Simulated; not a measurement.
# Au12, r2SCAN: a self-consistent calculation at fixed positions

Program: an electronic-structure code (development build), plane waves with its own PAW datasets. The cell is a slab in vacuum. It was generated, and needn't be a real material.

## Input

Lengths are in Å, energies in eV and positions fractional. Keys for the starting density, mixing and convergence are left out.

```yaml
crystal:
  lattice:
    - [2.987488, 0.0, 0.0]
    - [1.38365, 2.599445, 0.0]
    - [0.0, 0.0, 43.80238796]
  atoms:
    - { symbol: Au, position: [0.126494, 0.168361, 0.19405335] }
    - { symbol: Au, position: [0.481069, 0.540472, 0.24982081] }
    - { symbol: Au, position: [0.729128, 0.883103, 0.30635095] }
    - { symbol: Au, position: [0.999909, 0.256416, 0.35747397] }
    - { symbol: Au, position: [0.284943, 0.584293, 0.41507618] }
    - { symbol: Au, position: [0.521696, 0.007974, 0.47240857] }
    - { symbol: Au, position: [0.797004, 0.434839, 0.52842516] }
    - { symbol: Au, position: [0.056249, 0.780645, 0.58449751] }
    - { symbol: Au, position: [0.405382, 0.100504, 0.63494779] }
    - { symbol: Au, position: [0.623924, 0.518903, 0.69361398] }
    - { symbol: Au, position: [0.973141, 0.844094, 0.75042113] }
    - { symbol: Au, position: [0.177203, 0.164312, 0.80594665] }
kpoints:
  mp_grid: { grid: [7, 7, 1], shift: [0.0, 0.5, 0.0] }
magnetization:
  spin_polarized: false
scf:
  occupations: { method: fermi_dirac }
  lower_state_search: "off"
hamiltonian:
  pseudopotentials: { kind: paw }
  xc: r2scan
efield:
  axis: 3
  dipole_correction: true
basis:
  ecutwfc: 500
```

## Result

- Free energy: -157960.3849 eV per cell, -13163.3654 eV per atom (its zero depends on the PAW datasets)
- Energy extrapolated to zero smearing: -157960.3172 eV per cell
- Valence electrons: 228
- k-points at the start of the run: 25
- Spin: not polarised

Electrons near each atom are the smooth valence density's integral over a sphere (radii in Å: Au 1.40). The spheres may overlap, only waves up to 11 Å⁻¹ are summed, and the values aren't ionic charges.

| Atom | Electrons |
|---|---|
| Au 1 | 17.69 |
| Au 2 | 17.75 |
| Au 3 | 17.82 |
| Au 4 | 17.80 |
| Au 5 | 17.73 |
| Au 6 | 17.74 |
| Au 7 | 17.76 |
| Au 8 | 17.83 |
| Au 9 | 17.80 |
| Au 10 | 17.72 |
| Au 11 | 17.75 |
| Au 12 | 17.70 |

Long-wave Fourier components of the smooth valence density, as its integral over the cell times exp(-iG·r), in electrons:

| h k l | d, Å | Re | Im |
|---|---|---|---|
| 0 0 1 | 43.802 | -94.4 | -0.53 |
| 0 0 2 | 21.901 | -47.8 | -0.39 |
| 0 0 3 | 14.601 | 0.84 | 2.56 |
| 0 0 4 | 10.951 | 22.4 | -3.76 |
| 0 0 5 | 8.761 | 21.6 | 1.96 |
| 0 0 6 | 7.300 | 0.80 | 2.07 |
| 0 0 7 | 6.258 | -16.7 | -5.00 |
| 0 0 8 | 5.475 | -13.6 | 4.25 |
| 0 0 9 | 4.867 | -0.99 | -0.10 |
| 0 0 10 | 4.380 | 14.9 | -4.73 |
| 0 0 11 | 3.982 | 10.2 | 6.62 |
| 0 0 12 | 3.650 | 1.84 | -3.31 |
| 0 0 13 | 3.369 | -11.2 | -3.50 |
| 0 0 14 | 3.129 | -23.1 | 8.58 |

This state isn't known to be the ground state.
